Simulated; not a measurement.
# Bi3S4Br4, a composed functional: a self-consistent calculation at fixed positions

Program: an electronic-structure code (development build), plane waves with its own PAW datasets. The cell is a crystal's, with a point defect. It was generated, and needn't be a real material.

## Input

Lengths are in Å, energies in eV and positions fractional. Keys for the starting density, mixing and convergence are left out.

```yaml
crystal:
  lattice:
    - [8.042578, 0.105018, -0.035758]
    - [0.127016, 9.629156, -0.131133]
    - [-0.017879, -0.054211, 3.930962]
  atoms:
    - { symbol: Bi, position: [0.855729, 0.861911, 0.74441] }
    - { symbol: Bi, position: [0.641687, 0.369825, 0.236366] }
    - { symbol: Bi, position: [0.365215, 0.631983, 0.736407] }
    - { symbol: S, position: [0.79821, 0.035289, 0.248505] }
    - { symbol: S, position: [0.202279, 0.954894, 0.742253] }
    - { symbol: S, position: [0.304607, 0.456235, 0.254858] }
    - { symbol: S, position: [0.699181, 0.548132, 0.75162] }
    - { symbol: Br, position: [0.479835, 0.819271, 0.24642] }
    - { symbol: Br, position: [0.5214, 0.176789, 0.748741] }
    - { symbol: Br, position: [0.982413, 0.674737, 0.262855] }
    - { symbol: Br, position: [0.017253, 0.31861, 0.741434] }
kpoints:
  mp_grid: { grid: [3, 2, 5], shift: [0.5, 0.0, 0.5] }
magnetization:
  spin_polarized: false
scf:
  occupations: { method: fermi_dirac }
  lower_state_search: "off"
hamiltonian:
  pseudopotentials: { kind: paw }
  xc: { exchange: { pbe: 0.53, b88: 0.47 }, correlation: lyp }
basis:
  ecutwfc: 420
```

## Result

- Free energy: -51978.3093 eV per cell, -4725.3008 eV per atom (its zero depends on the PAW datasets)
- Energy extrapolated to zero smearing: -51978.1078 eV per cell
- Valence electrons: 97
- k-points at the start of the run: 16
- Spin: not polarised

Electrons near each atom are the smooth valence density's integral over a sphere (radii in Å: Bi 1.40, S 1.32, Br 1.40). The spheres may overlap, only waves up to 11 Å⁻¹ are summed, and the values aren't ionic charges.

| Atom | Electrons |
|---|---|
| Bi 1 | 12.70 |
| Bi 2 | 12.66 |
| Bi 3 | 12.72 |
| S 4 | 5.18 |
| S 5 | 4.87 |
| S 6 | 5.24 |
| S 7 | 5.29 |
| Br 8 | 6.08 |
| Br 9 | 6.04 |
| Br 10 | 6.12 |
| Br 11 | 5.88 |

Long-wave Fourier components of the smooth valence density, as its integral over the cell times exp(-iG·r), in electrons:

| h k l | d, Å | Re | Im |
|---|---|---|---|
| 0 1 0 | 9.624 | -9.76 | 11.0 |
| 1 0 0 | 8.040 | -9.16 | 10.9 |
| 1 1 0 | 6.251 | 18.3 | 11.4 |
| 1 -1 0 | 6.093 | 5.65 | 0.73 |
| 0 2 0 | 4.812 | -1.04 | 10.8 |
| 1 2 0 | 4.177 | -14.4 | 5.76 |
| 1 -2 0 | 4.082 | 14.0 | -7.48 |
| 2 0 0 | 4.020 | -1.23 | 10.0 |
| 0 0 1 | 3.930 | -1.07 | 9.74 |
| 2 1 0 | 3.744 | -21.7 | 4.30 |
| 2 -1 0 | 3.676 | 22.0 | 7.15 |
| 0 1 -1 | 3.673 | 10.6 | -7.63 |
| 0 1 1 | 3.604 | -10.5 | 4.73 |
| 1 0 -1 | 3.542 | -7.20 | -4.12 |

This state isn't known to be the ground state.
